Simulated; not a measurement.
# Ba4In2, a composed functional: a self-consistent calculation at fixed positions

Program: an electronic-structure code (development build), plane waves with its own PAW datasets. The cell is a known structure type with other elements put in, then strained and with its atoms displaced. It was generated, and needn't be a real material.

## Input

Lengths are in Å, energies in eV and positions fractional. Keys for the starting density, mixing and convergence are left out.

```yaml
crystal:
  lattice:
    - [-0.102169, 4.942072, -0.202455]
    - [5.147044, -0.102169, 0.001887]
    - [2.519244, 2.762507, -8.958465]
  atoms:
    - { symbol: Ba, position: [0.496807, 0.005408, 0.018583] }
    - { symbol: Ba, position: [0.011141, 0.499722, 0.01332] }
    - { symbol: Ba, position: [0.331316, 0.344209, 0.356497] }
    - { symbol: Ba, position: [0.660784, 0.658348, 0.660696] }
    - { symbol: In, position: [0.119239, 0.132964, 0.71308] }
    - { symbol: In, position: [0.864332, 0.899824, 0.281894] }
kpoints:
  mp_grid: { grid: [4, 4, 2], shift: [0.5, 0.5, 0.0] }
magnetization:
  spin_polarized: false
scf:
  occupations: { method: fermi_dirac }
  lower_state_search: "off"
hamiltonian:
  pseudopotentials: { kind: paw }
  xc:
    exchange: { pbe: { weight: 1.0, kappa: 0.609, mu: 0.1388 } }
    correlation: pbe
basis:
  ecutwfc: 420
```

## Result

- Free energy: -34517.2119 eV per cell, -5752.8686 eV per atom (its zero depends on the PAW datasets)
- Energy extrapolated to zero smearing: -34517.0693 eV per cell
- Valence electrons: 66
- k-points at the start of the run: 16
- Spin: not polarised

Electrons near each atom are the smooth valence density's integral over a sphere (radii in Å: Ba 1.40, In 1.40). The spheres may overlap, only waves up to 11 Å⁻¹ are summed, and the values aren't ionic charges.

| Atom | Electrons |
|---|---|
| Ba 1 | 7.46 |
| Ba 2 | 7.45 |
| Ba 3 | 7.40 |
| Ba 4 | 7.38 |
| In 5 | 11.49 |
| In 6 | 11.53 |

Long-wave Fourier components of the smooth valence density, as its integral over the cell times exp(-iG·r), in electrons:

| h k l | d, Å | Re | Im |
|---|---|---|---|
| 0 0 1 | 8.837 | 2.04 | -1.29 |
| 0 1 1 | 4.941 | 5.60 | -1.06 |
| 0 1 0 | 4.937 | 8.48 | -1.77 |
| 1 0 1 | 4.847 | 6.27 | 0.58 |
| 1 0 0 | 4.652 | 8.01 | 0.04 |
| 0 0 2 | 4.418 | -10.6 | -2.46 |
| 1 0 2 | 3.937 | -7.37 | -2.40 |
| 0 1 2 | 3.878 | -7.99 | -0.37 |
| 0 1 -1 | 3.871 | -4.85 | 2.22 |
| 1 0 -1 | 3.640 | -5.75 | -0.36 |
| 1 -1 0 | 3.633 | 17.3 | 3.08 |
| 1 1 1 | 3.488 | 16.5 | 0.29 |
| 1 -1 1 | 3.430 | -15.3 | 0.55 |
| 1 1 2 | 3.310 | -20.7 | 2.53 |

This state isn't known to be the ground state.
